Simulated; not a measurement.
# Lu2N6C3, r2SCAN: a self-consistent calculation at fixed positions

Program: an electronic-structure code (development build), plane waves with its own PAW datasets. The cell is disordered. It was generated, and needn't be a real material.

## Input

Lengths are in Å, energies in eV and positions fractional. Keys for the starting density, mixing and convergence are left out.

```yaml
crystal:
  lattice:
    - [4.885265, 1.361457, -0.405958]
    - [-2.917114, 5.065464, 0.391982]
    - [0.191379, -1.536317, 5.822656]
  atoms:
    - { symbol: Lu, position: [0.843386, 0.582468, 0.609237] }
    - { symbol: Lu, position: [0.124983, 0.112722, 0.33492] }
    - { symbol: "N", position: [0.575336, 0.912651, 0.393288] }
    - { symbol: "N", position: [0.552543, 0.14553, 0.69696] }
    - { symbol: "N", position: [0.226354, 0.636731, 0.303347] }
    - { symbol: "N", position: [0.63722, 0.318014, 0.029092] }
    - { symbol: "N", position: [0.242762, 0.12857, 0.886836] }
    - { symbol: "N", position: [0.695843, 0.671922, 0.169809] }
    - { symbol: C, position: [0.412551, 0.790467, 0.680575] }
    - { symbol: C, position: [0.049196, 0.396297, 0.999113] }
    - { symbol: C, position: [0.326935, 0.446744, 0.768869] }
kpoints:
  mp_grid: { grid: [4, 3, 3], shift: [0.0, 0.5, 0.0] }
magnetization:
  spin_polarized: false
scf:
  occupations: { method: fermi_dirac }
  lower_state_search: "off"
hamiltonian:
  pseudopotentials: { kind: paw }
  xc: r2scan
basis:
  ecutwfc: 500
```

## Result

- Free energy: -32521.1440 eV per cell, -2956.4676 eV per atom (its zero depends on the PAW datasets)
- Energy extrapolated to zero smearing: -32521.0353 eV per cell
- Valence electrons: 92
- k-points at the start of the run: 19
- Spin: not polarised

Electrons near each atom are the smooth valence density's integral over a sphere (radii in Å: Lu 1.40, N 1.02, C 1.06). The spheres may overlap, only waves up to 11 Å⁻¹ are summed, and the values aren't ionic charges.

| Atom | Electrons |
|---|---|
| Lu 1 | 22.51 |
| Lu 2 | 22.46 |
| N 3 | 4.35 |
| N 4 | 4.37 |
| N 5 | 4.33 |
| N 6 | 4.26 |
| N 7 | 4.35 |
| N 8 | 4.28 |
| C 9 | 3.12 |
| C 10 | 3.12 |
| C 11 | 3.16 |

Long-wave Fourier components of the smooth valence density, as the integral over the cell of the density times exp(-iG·r), in electrons:

| h k l | d, Å | Re | Im |
|---|---|---|---|
| 0 0 1 | 5.853 | -22.2 | -3.11 |
| 0 1 0 | 5.545 | -4.67 | -4.25 |
| 1 0 0 | 4.855 | 14.0 | -0.71 |
| 0 1 -1 | 4.524 | 7.18 | 10.1 |
| 1 -1 0 | 4.291 | 13.3 | -18.4 |
| 1 0 -1 | 4.085 | 4.66 | 3.89 |
| 0 1 1 | 3.662 | -7.06 | -27.6 |
| 1 -1 1 | 3.485 | 10.1 | -7.46 |
| 1 0 1 | 3.465 | -25.7 | -12.5 |
| 1 -1 -1 | 3.436 | -16.0 | 24.9 |
| 1 1 0 | 3.235 | -19.5 | -24.8 |
| 1 1 -1 | 3.159 | 23.1 | 22.5 |
| 0 0 2 | 2.927 | -8.73 | -0.70 |
| 0 1 -2 | 2.845 | -26.2 | -27.2 |

This state isn't known to be the ground state.
